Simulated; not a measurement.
# O6La2V, PBE with spin-orbit coupling: a self-consistent calculation at fixed positions

Program: an electronic-structure code (development build), plane waves with its own PAW datasets. The cell is a known structure type with other elements put in, at an estimated volume. It was generated, and needn't be a real material.

## Input

Lengths are in Å, energies in eV and positions fractional. Keys for the starting density, mixing and convergence are left out.

```yaml
crystal:
  lattice:
    - [0.0, 4.118343, 0.0]
    - [4.118343, 0.0, 0.0]
    - [2.059172, 2.059172, -8.052373]
  atoms:
    - { symbol: O, position: [0.31, 0.31, 0.88] }
    - { symbol: O, position: [0.69, 0.19, 0.12] }
    - { symbol: O, position: [0.81, 0.81, 0.88] }
    - { symbol: O, position: [0.19, 0.69, 0.12] }
    - { symbol: O, position: [0.75, 0.25, 0.5] }
    - { symbol: O, position: [0.25, 0.75, 0.5] }
    - { symbol: La, position: [0.174, 0.174, 0.652] }
    - { symbol: La, position: [0.826, 0.826, 0.348] }
    - { symbol: V, position: [0.5, 0.5, 0.0] }
kpoints:
  mp_grid: { grid: [5, 5, 3], shift: [0.0, 0.0, 0.0] }
magnetization:
  noncollinear: true
  spin_orbit: true
scf:
  occupations: { method: gaussian, width: 0.0902 }
hamiltonian:
  pseudopotentials: { kind: paw_fr }
  xc: pbe
basis:
  ecutwfc: 420
```

## Result

- Free energy: -18837.5485 eV per cell, -2093.0609 eV per atom (its zero depends on the PAW datasets)
- Energy extrapolated to zero smearing: -18837.5296 eV per cell
- Valence electrons: 71
- k-points at the start of the run: 24
- Spin: spinor wavefunctions, with every site's spin moment under 0.01 μB

Electrons near each atom are the smooth valence density's integral over a sphere (radii in Å: O 0.95, La 1.40, V 1.40). The spheres may overlap, only waves up to 11 Å⁻¹ are summed, and the values aren't ionic charges.

| Atom | Electrons |
|---|---|
| O 1 | 5.64 |
| O 2 | 5.64 |
| O 3 | 5.64 |
| O 4 | 5.64 |
| O 5 | 5.68 |
| O 6 | 5.68 |
| La 7 | 8.33 |
| La 8 | 8.33 |
| V 9 | 14.31 |

Long-wave Fourier components of the smooth valence density, as its integral over the cell times exp(-iG·r), in electrons:

| h k l | d, Å | Re | Im |
|---|---|---|---|
| 0 0 1 | 8.052 | 6.51 | 0.00 |
| 0 0 2 | 4.026 | 17.6 | 0.00 |
| 0 1 0 | 3.990 | -4.13 | 0.00 |
| 0 1 1 | 3.990 | -4.13 | 0.00 |
| 1 0 0 | 3.990 | -4.13 | 0.00 |
| 1 0 1 | 3.990 | -4.13 | 0.00 |
| 0 1 2 | 3.268 | -17.9 | 0.00 |
| 0 1 -1 | 3.268 | -17.9 | 0.00 |
| 1 0 2 | 3.268 | -17.9 | 0.00 |
| 1 0 -1 | 3.268 | -17.9 | 0.00 |
| 1 -1 0 | 2.912 | 6.80 | 0.00 |
| 1 1 1 | 2.912 | 6.80 | 0.00 |
| 1 1 0 | 2.739 | 12.2 | 11.6 |
| 1 1 2 | 2.739 | 12.2 | -11.6 |

A later search on this cell and these settings reached a state 2.7 meV per atom lower, so the state above isn't the ground state.
